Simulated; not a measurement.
# F4Yb2, PBE +U: a self-consistent calculation at fixed positions

Program: an electronic-structure code (development build), plane waves with its own PAW datasets. The cell is a known structure type with other elements put in, at an estimated volume. It was generated, and needn't be a real material.

## Input

Lengths are in Å, energies in eV and positions fractional. Keys for the starting density, mixing and convergence are left out.

```yaml
crystal:
  lattice:
    - [2.78804701, 5.57609402, 2.78804701]
    - [2.78804701, 0.0, 2.78804701]
    - [-2.78804701, 0.0, 2.78804701]
  atoms:
    - { symbol: F, position: [0.25, 0.25, 0.0] }
    - { symbol: F, position: [0.75, 0.25, 0.5] }
    - { symbol: F, position: [0.25, 0.75, 0.5] }
    - { symbol: F, position: [0.75, 0.75, 0.0] }
    - { symbol: Yb, position: [0.0, 0.0, 0.0] }
    - { symbol: Yb, position: [0.5, 0.0, 0.5] }
kpoints:
  mp_grid: { grid: [3, 6, 5], shift: [0.5, 0.0, 0.0] }
magnetization:
  spin_polarized: true
scf:
  occupations: { method: fermi_dirac }
hamiltonian:
  pseudopotentials: { kind: paw }
  xc: pbe
  hubbard:
    projectors: all-electron-ortho-atomic
    sites: [{ species: Yb, l: f, u: 5.76, j: 0.61 }]
total_charge: -1
basis:
  ecutwfc: 420
```

## Result

- Free energy: -30820.1826 eV per cell, -5136.6971 eV per atom (its zero depends on the PAW datasets)
- Energy extrapolated to zero smearing: -30820.1488 eV per cell
- Valence electrons: 77
- k-points at the start of the run: 46 (the crystal's symmetry wasn't imposed)
- Spin: collinear, with every site's spin moment under 0.01 μB

Electrons near each atom are the smooth valence density's integral over a sphere (radii in Å: F 0.96, Yb 1.40). The spheres may overlap, only waves up to 11 Å⁻¹ are summed, and the values aren't ionic charges.

| Atom | Electrons |
|---|---|
| F 1 | 6.76 |
| F 2 | 6.76 |
| F 3 | 6.76 |
| F 4 | 6.76 |
| Yb 5 | 22.27 |
| Yb 6 | 22.27 |

Long-wave Fourier components of the smooth valence density, as its integral over the cell times exp(-iG·r), in electrons:

| h k l | d, Å | Re | Im |
|---|---|---|---|
| 0 1 0 | 3.219 | 34.5 | 0.00 |
| 1 0 1 | 3.219 | 34.5 | 0.00 |
| 1 0 -1 | 3.219 | 34.5 | 0.00 |
| 2 1 0 | 3.219 | 34.5 | 0.00 |
| 1 1 1 | 2.788 | 10.7 | 0.00 |
| 1 1 -1 | 2.788 | 10.7 | 0.00 |
| 2 0 0 | 2.788 | 10.7 | 0.00 |
| 0 0 2 | 1.971 | 39.5 | 0.00 |
| 1 -1 1 | 1.971 | 39.5 | 0.00 |
| 1 -1 -1 | 1.971 | 39.5 | 0.00 |
| 2 2 0 | 1.971 | 39.5 | 0.00 |
| 3 1 1 | 1.971 | 39.5 | 0.00 |
| 3 1 -1 | 1.971 | 39.5 | 0.00 |
| 0 1 2 | 1.681 | 19.4 | 0.00 |

This state isn't known to be the ground state.
